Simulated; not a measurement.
# RhIBi, HSE06: a self-consistent calculation at fixed positions

Program: an electronic-structure code (development build), plane waves with its own PAW datasets. The cell is a known structure type with other elements put in, at an estimated volume. It was generated, and needn't be a real material.

## Input

Lengths are in Å, energies in eV and positions fractional. Keys for the starting density, mixing and convergence are left out.

```yaml
crystal:
  lattice:
    - [4.013723, 0.0, 0.0]
    - [-2.006862, 3.47599, 0.0]
    - [0.0, 0.0, 6.312425]
  atoms:
    - { symbol: Rh, position: [0.6667, 0.3333, 0.4227], spin: 1.0 }
    - { symbol: I, position: [0.3333, 0.6667, 0.7214] }
    - { symbol: Bi, position: [0.0, 0.0, 0.0] }
kpoints:
  mp_grid: { grid: [5, 5, 3], shift: [0, 0, 0] }
magnetization:
  spin_polarized: true
scf:
  occupations: { method: fermi_dirac }
hamiltonian:
  pseudopotentials: { kind: paw }
  xc: hse06
basis:
  ecutwfc: 420
```

## Result

- Free energy: -26319.5729 eV per cell, -8773.1910 eV per atom (its zero depends on the PAW datasets)
- Energy extrapolated to zero smearing: -26319.5382 eV per cell
- Valence electrons: 49
- k-points at the start of the run: 24
- Spin: collinear
- Total spin moment of the cell: about 1.0 μB

Electrons near each atom are the smooth valence density's integral over a sphere (radii in Å: Rh 1.40, I 1.40, Bi 1.40). The spheres may overlap, only waves up to 11 Å⁻¹ are summed, and the values aren't ionic charges. The spin moments are the program's own, from other spheres that don't overlap.

| Atom | Electrons | Spin moment, μB |
|---|---|---|
| Rh 1 | 15.78 | 1.27 |
| I 2 | 15.17 | 0.02 |
| Bi 3 | 12.76 | -0.11 |

Long-wave Fourier components of the smooth valence density, as its integral over the cell times exp(-iG·r), in electrons:

| h k l | d, Å | Re | Im |
|---|---|---|---|
| 0 0 1 | 6.312 | -3.47 | 7.38 |
| 1 0 0 | 3.476 | -2.57 | 0.60 |
| 0 1 0 | 3.476 | -2.57 | -0.60 |
| 1 -1 0 | 3.476 | -2.59 | -0.60 |
| 0 0 2 | 3.156 | 4.72 | 5.52 |
| 1 0 1 | 3.045 | 26.7 | -9.19 |
| 1 0 -1 | 3.045 | 0.60 | -4.26 |
| 0 1 1 | 3.045 | 0.60 | 4.26 |
| 0 1 -1 | 3.045 | 26.7 | 9.19 |
| 1 -1 1 | 3.045 | 0.62 | 4.26 |
| 1 -1 -1 | 3.045 | 26.7 | 9.19 |
| 1 0 2 | 2.337 | -1.21 | 8.48 |
| 1 0 -2 | 2.337 | 15.3 | 12.5 |
| 0 1 2 | 2.337 | 15.3 | -12.5 |

This state isn't known to be the ground state.
